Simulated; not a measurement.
# F2YIn, r2SCAN: a self-consistent calculation at fixed positions

Program: an electronic-structure code (development build), plane waves with its own PAW datasets. The cell is a known structure type with other elements put in, then strained and with its atoms displaced. It was generated, and needn't be a real material.

## Input

Lengths are in Å, energies in eV and positions fractional. Keys for the starting density, mixing and convergence are left out.

```yaml
crystal:
  lattice:
    - [-0.075695, 3.231416, 3.16414]
    - [3.172211, -0.068621, 3.157066]
    - [3.177623, 3.229754, -0.074033]
  atoms:
    - { symbol: F, position: [0.268178, 0.226945, 0.234447] }
    - { symbol: F, position: [0.751373, 0.7671, 0.703318] }
    - { symbol: "Y", position: [0.525805, 0.510198, 0.472597] }
    - { symbol: In, position: [0.993169, 0.989338, 0.037506] }
kpoints:
  mp_grid: { grid: [5, 5, 5], shift: [0.5, 0.0, 0.5] }
magnetization:
  spin_polarized: false
scf:
  occupations: { method: fermi_dirac }
  lower_state_search: "off"
hamiltonian:
  pseudopotentials: { kind: paw }
  xc: r2scan
basis:
  ecutwfc: 500
```

## Result

- Free energy: -11092.4581 eV per cell, -2773.1145 eV per atom (its zero depends on the PAW datasets)
- Energy extrapolated to zero smearing: -11092.4078 eV per cell
- Valence electrons: 38
- k-points at the start of the run: 63
- Spin: not polarised

Electrons near each atom are the smooth valence density's integral over a sphere (radii in Å: F 0.96, Y 1.40, In 1.40). The spheres may overlap, only waves up to 11 Å⁻¹ are summed, and the values aren't ionic charges.

| Atom | Electrons |
|---|---|
| F 1 | 6.68 |
| F 2 | 6.69 |
| Y 3 | 8.76 |
| In 4 | 11.53 |

Long-wave Fourier components of the smooth valence density, as its integral over the cell times exp(-iG·r), in electrons:

| h k l | d, Å | Re | Im |
|---|---|---|---|
| 1 0 0 | 3.756 | 1.98 | 1.48 |
| 0 0 1 | 3.754 | 1.27 | -3.43 |
| 0 1 0 | 3.743 | 3.93 | 1.05 |
| 1 1 1 | 3.639 | 2.75 | -0.69 |
| 1 0 1 | 3.264 | 2.54 | -2.98 |
| 0 1 1 | 3.211 | 2.39 | -3.12 |
| 1 1 0 | 3.196 | 2.09 | 0.09 |
| 1 -1 0 | 2.315 | 18.5 | -1.23 |
| 0 1 -1 | 2.308 | 17.9 | -0.73 |
| 1 0 -1 | 2.295 | 17.8 | -1.94 |
| 1 1 2 | 2.264 | 17.3 | 1.50 |
| 2 1 1 | 2.260 | 18.0 | -0.39 |
| 1 2 1 | 2.237 | 17.7 | 0.80 |
| 1 -1 1 | 1.980 | -0.52 | -1.63 |

This state isn't known to be the ground state.
